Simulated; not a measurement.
# BaCoO3, r2SCAN: a self-consistent calculation at fixed positions

Program: an electronic-structure code (development build), plane waves with its own PAW datasets. The cell is a known structure type with other elements put in, at an estimated volume. It was generated, and needn't be a real material.

## Input

Lengths are in Å, energies in eV and positions fractional. Keys for the starting density, mixing and convergence are left out.

```yaml
crystal:
  lattice:
    - [3.96889513, 0.0, 0.0]
    - [0.0, 3.96889513, 0.0]
    - [0.0, 0.0, 3.96889513]
  atoms:
    - { symbol: Ba, position: [0.0, 0.0, 0.0] }
    - { symbol: Co, position: [0.5, 0.5, 0.5] }
    - { symbol: O, position: [0.5, 0.5, 0.0] }
    - { symbol: O, position: [0.0, 0.5, 0.5] }
    - { symbol: O, position: [0.5, 0.0, 0.5] }
kpoints:
  mp_grid: { grid: [5, 5, 5], shift: [0.5, 0.5, 0.5] }
magnetization:
  spin_polarized: false
scf:
  occupations: { method: fermi_dirac, width: 0.0197 }
  lower_state_search: "off"
hamiltonian:
  pseudopotentials: { kind: paw }
  xc: r2scan
basis:
  ecutwfc: 500
```

## Result

- Free energy: -12802.4597 eV per cell, -2560.4919 eV per atom (its zero depends on the PAW datasets)
- Energy extrapolated to zero smearing: -12802.4539 eV per cell
- Valence electrons: 45
- k-points at the start of the run: 10
- Spin: not polarised

Electrons near each atom are the smooth valence density's integral over a sphere (radii in Å: Ba 1.40, Co 1.39, O 0.95). The spheres may overlap, only waves up to 11 Å⁻¹ are summed, and the values aren't ionic charges.

| Atom | Electrons |
|---|---|
| Ba 1 | 7.42 |
| Co 2 | 17.02 |
| O 3 | 5.62 |
| O 4 | 5.62 |
| O 5 | 5.62 |

Long-wave Fourier components of the smooth valence density, as the integral over the cell of the density times exp(-iG·r), in electrons:

| h k l | d, Å | Re | Im |
|---|---|---|---|
| 0 0 1 | 3.969 | -13.7 | 0.00 |
| 0 1 0 | 3.969 | -13.7 | 0.00 |
| 1 0 0 | 3.969 | -13.7 | 0.00 |
| 0 1 1 | 2.806 | 10.6 | 0.00 |
| 0 1 -1 | 2.806 | 10.6 | 0.00 |
| 1 0 1 | 2.806 | 10.6 | 0.00 |
| 1 0 -1 | 2.806 | 10.6 | 0.00 |
| 1 1 0 | 2.806 | 10.6 | 0.00 |
| 1 -1 0 | 2.806 | 10.6 | 0.00 |
| 1 1 1 | 2.291 | 1.84 | 0.00 |
| 1 1 -1 | 2.291 | 1.84 | 0.00 |
| 1 -1 1 | 2.291 | 1.84 | 0.00 |
| 1 -1 -1 | 2.291 | 1.84 | 0.00 |
| 0 0 2 | 1.984 | 19.2 | 0.00 |

This state isn't known to be the ground state. Spin polarisation was switched off, and a magnetic state may lie much lower.
